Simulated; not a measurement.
# KCl, r2SCAN: a self-consistent calculation at fixed positions

Program: an electronic-structure code (development build), plane waves with its own PAW datasets. The cell is strained, with displaced atoms. It was generated, and needn't be a real material.

## Input

Lengths are in Å, energies in eV and positions fractional. Keys for the starting density, mixing and convergence are left out.

```yaml
crystal:
  lattice:
    - [-0.00202, 3.165287, 3.174503]
    - [3.168157, 0.002028, 3.170455]
    - [3.169801, 3.162884, 0.000383]
  atoms:
    - { symbol: K, position: [0.02782, 0.013397, 0.971673] }
    - { symbol: Cl, position: [0.55358, 0.478732, 0.463193] }
kpoints:
  mp_grid: { grid: [5, 5, 5], shift: [0.5, 0.0, 0.0] }
magnetization:
  spin_polarized: false
scf:
  occupations: { method: methfessel_paxton, width: 0.1687 }
  lower_state_search: "off"
hamiltonian:
  pseudopotentials: { kind: paw }
  xc: r2scan
basis:
  ecutwfc: 500
```

## Result

- Free energy: -2630.4567 eV per cell, -1315.2283 eV per atom (its zero depends on the PAW datasets)
- Energy extrapolated to zero smearing: -2630.4567 eV per cell
- Valence electrons: 16
- k-points at the start of the run: 63
- Spin: not polarised

Electrons near each atom are the smooth valence density's integral over a sphere (radii in Å: K 1.40, Cl 1.28). The spheres may overlap, only waves up to 11 Å⁻¹ are summed, and the values aren't ionic charges.

| Atom | Electrons |
|---|---|
| K 1 | 7.82 |
| Cl 2 | 6.24 |

Long-wave Fourier components of the smooth valence density, as its integral over the cell times exp(-iG·r), in electrons:

| h k l | d, Å | Re | Im |
|---|---|---|---|
| 1 0 0 | 3.662 | 1.52 | 0.48 |
| 1 1 1 | 3.659 | 1.34 | -0.61 |
| 0 0 1 | 3.658 | 1.39 | 0.00 |
| 0 1 0 | 3.656 | 1.38 | -1.10 |
| 1 1 0 | 3.172 | 8.91 | -2.14 |
| 0 1 1 | 3.170 | 8.88 | 1.88 |
| 1 0 1 | 3.163 | 9.12 | -0.39 |
| 1 0 -1 | 2.244 | 5.00 | -2.29 |
| 2 1 1 | 2.241 | 5.31 | -1.49 |
| 1 2 1 | 2.241 | 5.44 | -0.27 |
| 1 -1 0 | 2.239 | 5.28 | -1.20 |
| 1 1 2 | 2.239 | 5.42 | 0.84 |
| 0 1 -1 | 2.238 | 5.37 | -1.11 |
| 2 1 0 | 1.914 | 1.49 | -0.56 |

This state isn't known to be the ground state.
